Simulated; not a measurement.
# BiNaH6, PBE: a self-consistent calculation at fixed positions

Program: an electronic-structure code (development build), plane waves with its own PAW datasets. The cell is a known structure type with other elements put in, at an estimated volume. It was generated, and needn't be a real material.

## Input

Lengths are in Å, energies in eV and positions fractional. Keys for the starting density, mixing and convergence are left out.

```yaml
crystal:
  lattice:
    - [4.958089, 0.0, 0.0]
    - [-2.479044, 4.293834, 0.0]
    - [0.0, -2.862553, 4.582088]
  atoms:
    - { symbol: Bi, position: [0.0, 0.0, 0.0] }
    - { symbol: Na, position: [0.5, 0.0, 0.5] }
    - { symbol: H, position: [0.399, 0.214, 0.24] }
    - { symbol: H, position: [0.026, 0.425, 0.24] }
    - { symbol: H, position: [0.815, 0.841, 0.24] }
    - { symbol: H, position: [0.601, 0.786, 0.76] }
    - { symbol: H, position: [0.974, 0.575, 0.76] }
    - { symbol: H, position: [0.185, 0.159, 0.76] }
kpoints:
  mp_grid: { grid: [5, 5, 4], shift: [0.0, 0.5, 0.0] }
magnetization:
  spin_polarized: false
scf:
  occupations: { method: fermi_dirac, width: 0.0142 }
  lower_state_search: "off"
hamiltonian:
  pseudopotentials: { kind: paw }
  xc: pbe
basis:
  ecutwfc: 420
```

## Result

- Free energy: -13973.8078 eV per cell, -1746.7260 eV per atom (its zero depends on the PAW datasets)
- Energy extrapolated to zero smearing: -13973.8074 eV per cell
- Valence electrons: 30
- k-points at the start of the run: 51
- Spin: not polarised

Electrons near each atom are the smooth valence density's integral over a sphere (radii in Å: Bi 1.40, Na 1.40, H 0.66). The spheres may overlap, only waves up to 11 Å⁻¹ are summed, and the values aren't ionic charges.

| Atom | Electrons |
|---|---|
| Bi 1 | 13.13 |
| Na 2 | 8.26 |
| H 3 | 0.67 |
| H 4 | 0.67 |
| H 5 | 0.67 |
| H 6 | 0.67 |
| H 7 | 0.67 |
| H 8 | 0.67 |

Long-wave Fourier components of the smooth valence density, as its integral over the cell times exp(-iG·r), in electrons:

| h k l | d, Å | Re | Im |
|---|---|---|---|
| 0 0 1 | 4.582 | 3.64 | 0.00 |
| 0 1 -1 | 4.098 | 3.85 | 0.00 |
| 1 0 0 | 4.098 | 3.85 | 0.00 |
| 1 -1 0 | 4.098 | 3.85 | 0.00 |
| 1 -1 1 | 3.642 | 16.3 | 0.00 |
| 0 1 0 | 3.642 | 16.3 | 0.00 |
| 1 0 -1 | 3.642 | 16.3 | 0.00 |
| 0 1 -2 | 2.683 | 13.5 | 0.00 |
| 1 0 1 | 2.683 | 13.5 | 0.00 |
| 1 -1 -1 | 2.683 | 13.5 | 0.00 |
| 1 1 -1 | 2.479 | 10.7 | 0.00 |
| 1 -2 1 | 2.479 | 10.7 | 0.00 |
| 2 -1 0 | 2.479 | 10.7 | 0.00 |
| 0 1 1 | 2.315 | -0.95 | 0.00 |

This state isn't known to be the ground state.
